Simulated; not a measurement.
# CaSe, r2SCAN: a self-consistent calculation at fixed positions

Program: an electronic-structure code (development build), plane waves with its own PAW datasets. The cell is a known structure type with other elements put in, at an estimated volume. It was generated, and needn't be a real material.

## Input

Lengths are in Å, energies in eV and positions fractional. Keys for the starting density, mixing and convergence are left out.

```yaml
crystal:
  lattice:
    - [0.0, 3.074121, 3.074121]
    - [3.074121, 0.0, 3.074121]
    - [3.074121, 3.074121, 0.0]
  atoms:
    - { symbol: Ca, position: [0.0, 0.0, 0.0] }
    - { symbol: Se, position: [0.5, 0.5, 0.5] }
kpoints:
  mp_grid: { grid: [5, 5, 5], shift: [0.0, 0.0, 0.0] }
magnetization:
  spin_polarized: false
scf:
  occupations: { method: fermi_dirac }
  lower_state_search: "off"
hamiltonian:
  pseudopotentials: { kind: paw }
  xc: r2scan
basis:
  ecutwfc: 500
```

## Result

- Free energy: -7304.3586 eV per cell, -3652.1793 eV per atom (its zero depends on the PAW datasets)
- Energy extrapolated to zero smearing: -7304.3586 eV per cell
- Valence electrons: 26
- k-points at the start of the run: 10
- Spin: not polarised

Electrons near each atom are the smooth valence density's integral over a sphere (radii in Å: Ca 1.40, Se 1.40). The spheres may overlap, only waves up to 11 Å⁻¹ are summed, and the values aren't ionic charges.

| Atom | Electrons |
|---|---|
| Ca 1 | 8.27 |
| Se 2 | 15.09 |

Long-wave Fourier components of the smooth valence density, as its integral over the cell times exp(-iG·r), in electrons:

| h k l | d, Å | Re | Im |
|---|---|---|---|
| 1 1 1 | 3.550 | -5.83 | 0.00 |
| 0 0 1 | 3.550 | -5.83 | 0.00 |
| 0 1 0 | 3.550 | -5.83 | 0.00 |
| 1 0 0 | 3.550 | -5.83 | 0.00 |
| 0 1 1 | 3.074 | 16.8 | 0.00 |
| 1 0 1 | 3.074 | 16.8 | 0.00 |
| 1 1 0 | 3.074 | 16.8 | 0.00 |
| 1 1 2 | 2.174 | 12.4 | 0.00 |
| 1 -1 0 | 2.174 | 12.4 | 0.00 |
| 0 1 -1 | 2.174 | 12.4 | 0.00 |
| 1 0 -1 | 2.174 | 12.4 | 0.00 |
| 1 2 1 | 2.174 | 12.4 | 0.00 |
| 2 1 1 | 2.174 | 12.4 | 0.00 |
| 0 2 1 | 1.854 | -3.92 | 0.00 |

This state isn't known to be the ground state.
